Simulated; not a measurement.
# Sr2MoTmO6, PBE: a self-consistent calculation at fixed positions

Program: an electronic-structure code (development build), plane waves with its own PAW datasets. The cell is a known structure type with other elements put in, then strained and with its atoms displaced. It was generated, and needn't be a real material.

## Input

Lengths are in Å, energies in eV and positions fractional. Keys for the starting density, mixing and convergence are left out.

```yaml
crystal:
  lattice:
    - [0.000319, 5.720233, 0.000288]
    - [5.720671, -6.2e-05, 0.000157]
    - [2.858415, 2.859223, -4.068337]
  atoms:
    - { symbol: Sr, position: [0.256308, 0.729075, 0.523371] }
    - { symbol: Sr, position: [0.76643, 0.222403, 0.502544] }
    - { symbol: Mo, position: [0.008707, 0.050376, 0.997936] }
    - { symbol: Tm, position: [0.500652, 0.527166, 0.998115] }
    - { symbol: O, position: [0.262238, 0.2504, 0.508568] }
    - { symbol: O, position: [0.742907, 0.772741, 0.495499] }
    - { symbol: O, position: [0.184401, 0.2396, 0.046251] }
    - { symbol: O, position: [0.819821, 0.742695, 0.99484] }
    - { symbol: O, position: [0.292554, 0.811296, 0.959849] }
    - { symbol: O, position: [0.738207, 0.230865, 0.023095] }
kpoints:
  mp_grid: { grid: [4, 4, 5], shift: [0.0, 0.0, 0.0] }
magnetization:
  spin_polarized: false
scf:
  occupations: { method: fermi_dirac }
  lower_state_search: "off"
hamiltonian:
  pseudopotentials: { kind: paw }
  xc: pbe
basis:
  ecutwfc: 420
```

## Result

- Free energy: -28370.3664 eV per cell, -2837.0366 eV per atom (its zero depends on the PAW datasets)
- Energy extrapolated to zero smearing: -28370.1737 eV per cell
- Valence electrons: 93
- k-points at the start of the run: 42
- Spin: not polarised

Electrons near each atom are the smooth valence density's integral over a sphere (radii in Å: Sr 1.40, Mo 1.40, Tm 1.40, O 0.95). The spheres may overlap, only waves up to 11 Å⁻¹ are summed, and the values aren't ionic charges.

| Atom | Electrons |
|---|---|
| Sr 1 | 8.02 |
| Sr 2 | 8.08 |
| Mo 3 | 14.00 |
| Tm 4 | 21.64 |
| O 5 | 5.73 |
| O 6 | 5.75 |
| O 7 | 5.93 |
| O 8 | 5.69 |
| O 9 | 5.74 |
| O 10 | 5.78 |

Long-wave Fourier components of the smooth valence density, as its integral over the cell times exp(-iG·r), in electrons:

| h k l | d, Å | Re | Im |
|---|---|---|---|
| 0 1 0 | 4.681 | -5.10 | -0.15 |
| 1 0 0 | 4.680 | -6.32 | -0.30 |
| 1 0 1 | 4.679 | -4.02 | -1.06 |
| 0 1 1 | 4.679 | -11.5 | 0.15 |
| 0 0 1 | 4.069 | 25.5 | 0.73 |
| 1 1 1 | 4.045 | 25.1 | -8.31 |
| 1 -1 0 | 4.045 | 24.6 | 7.81 |
| 1 1 0 | 2.869 | 21.6 | -5.98 |
| 1 -1 1 | 2.869 | 21.6 | -0.81 |
| 1 -1 -1 | 2.868 | 20.6 | 2.88 |
| 1 1 2 | 2.868 | 22.1 | -3.67 |
| 0 2 1 | 2.860 | 20.6 | -6.68 |
| 2 0 1 | 2.860 | 24.4 | -0.66 |
| 0 1 -1 | 2.451 | -3.86 | 0.24 |

This state isn't known to be the ground state.
